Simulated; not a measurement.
# Li7Al7O14, PBE: a self-consistent calculation at fixed positions

Program: an electronic-structure code (development build), plane waves with its own PAW datasets. The cell is a slab in vacuum. It was generated, and needn't be a real material.

## Input

Lengths are in Å, energies in eV and positions fractional. Keys for the starting density, mixing and convergence are left out.

```yaml
crystal:
  lattice:
    - [4.83644, 0.0, 0.0]
    - [-0.754994, -2.573095, 0.0]
    - [0.0, 0.0, 24.713033]
  atoms:
    - { symbol: Li, position: [0.011342, 0.091078, 0.008769] }
    - { symbol: Li, position: [0.905671, 0.544423, 0.10481] }
    - { symbol: Li, position: [0.835362, 0.028533, 0.199967] }
    - { symbol: Li, position: [0.753846, 0.506327, 0.295605] }
    - { symbol: Li, position: [0.657737, 0.946987, 0.387707] }
    - { symbol: Li, position: [0.575671, 0.432074, 0.482306] }
    - { symbol: Li, position: [0.499118, 0.94512, 0.577111] }
    - { symbol: Al, position: [0.447391, 0.785015, 0.058878] }
    - { symbol: Al, position: [0.35781, 0.2598, 0.152402] }
    - { symbol: Al, position: [0.291701, 0.78244, 0.248731] }
    - { symbol: Al, position: [0.215317, 0.222026, 0.341723] }
    - { symbol: Al, position: [0.113552, 0.718193, 0.436317] }
    - { symbol: Al, position: [0.050118, 0.220603, 0.529722] }
    - { symbol: Al, position: [0.965513, 0.680638, 0.620555] }
    - { symbol: O, position: [0.694426, 0.401621, 0.030619] }
    - { symbol: O, position: [0.599639, 0.884791, 0.127619] }
    - { symbol: O, position: [0.521, 0.345973, 0.222569] }
    - { symbol: O, position: [0.435511, 0.853461, 0.318293] }
    - { symbol: O, position: [0.360121, 0.300565, 0.4123] }
    - { symbol: O, position: [0.276747, 0.81126, 0.506875] }
    - { symbol: O, position: [0.193168, 0.275787, 0.597021] }
    - { symbol: O, position: [0.223668, 0.172671, 0.083814] }
    - { symbol: O, position: [0.135425, 0.651374, 0.177379] }
    - { symbol: O, position: [0.052739, 0.106449, 0.271212] }
    - { symbol: O, position: [0.96501, 0.614515, 0.367667] }
    - { symbol: O, position: [0.8848, 0.081295, 0.461164] }
    - { symbol: O, position: [0.802849, 0.575336, 0.556268] }
    - { symbol: O, position: [0.72482, 0.047167, 0.647518] }
kpoints:
  mp_grid: { grid: [4, 7, 1], shift: [0.5, 0.0, 0.0] }
magnetization:
  spin_polarized: false
scf:
  occupations: { method: fermi_dirac }
  lower_state_search: "off"
hamiltonian:
  pseudopotentials: { kind: paw }
  xc: pbe
basis:
  ecutwfc: 420
```

## Result

- Free energy: -13172.1599 eV per cell, -470.4343 eV per atom (its zero depends on the PAW datasets)
- Energy extrapolated to zero smearing: -13172.1014 eV per cell
- Valence electrons: 126
- k-points at the start of the run: 14
- Spin: not polarised

Electrons near each atom are the smooth valence density's integral over a sphere (radii in Å: Li 1.40, Al 1.40, O 0.95). The spheres may overlap, only waves up to 11 Å⁻¹ are summed, and the values aren't ionic charges.

| Atom | Electrons |
|---|---|
| Li 1 | 3.04 |
| Li 2 | 3.81 |
| Li 3 | 3.88 |
| Li 4 | 3.86 |
| Li 5 | 3.98 |
| Li 6 | 3.93 |
| Li 7 | 4.01 |
| Al 8 | 4.29 |
| Al 9 | 5.05 |
| Al 10 | 5.09 |
| Al 11 | 4.90 |
| Al 12 | 4.94 |
| Al 13 | 5.12 |
| Al 14 | 4.57 |
| O 15 | 5.76 |
| O 16 | 5.96 |
| O 17 | 5.96 |
| O 18 | 6.00 |
| O 19 | 5.95 |
| O 20 | 5.98 |
| O 21 | 5.98 |
| O 22 | 5.98 |
| O 23 | 5.97 |
| O 24 | 5.97 |
| O 25 | 5.94 |
| O 26 | 5.97 |
| O 27 | 5.97 |
| O 28 | 5.65 |

Long-wave Fourier components of the smooth valence density, as its integral over the cell times exp(-iG·r), in electrons:

| h k l | d, Å | Re | Im |
|---|---|---|---|
| 0 0 1 | 24.713 | -26.8 | -45.4 |
| 0 0 2 | 12.357 | 13.1 | -21.5 |
| 0 0 3 | 8.238 | -1.42 | 0.59 |
| 0 0 4 | 6.178 | -6.06 | -10.7 |
| 0 0 5 | 4.943 | 5.10 | -5.73 |
| 1 0 0 | 4.641 | 1.85 | -0.36 |
| 1 0 1 | 4.561 | -11.6 | 3.82 |
| 1 0 -1 | 4.561 | 2.80 | 0.03 |
| 1 0 2 | 4.345 | 5.96 | 3.56 |
| 1 0 -2 | 4.345 | -0.77 | 0.94 |
| 0 0 6 | 4.119 | -1.49 | -0.07 |
| 1 0 3 | 4.043 | 0.94 | 9.42 |
| 1 0 -3 | 4.043 | 0.13 | 4.67 |
| 1 0 4 | 3.711 | -1.16 | 0.66 |

This state isn't known to be the ground state.
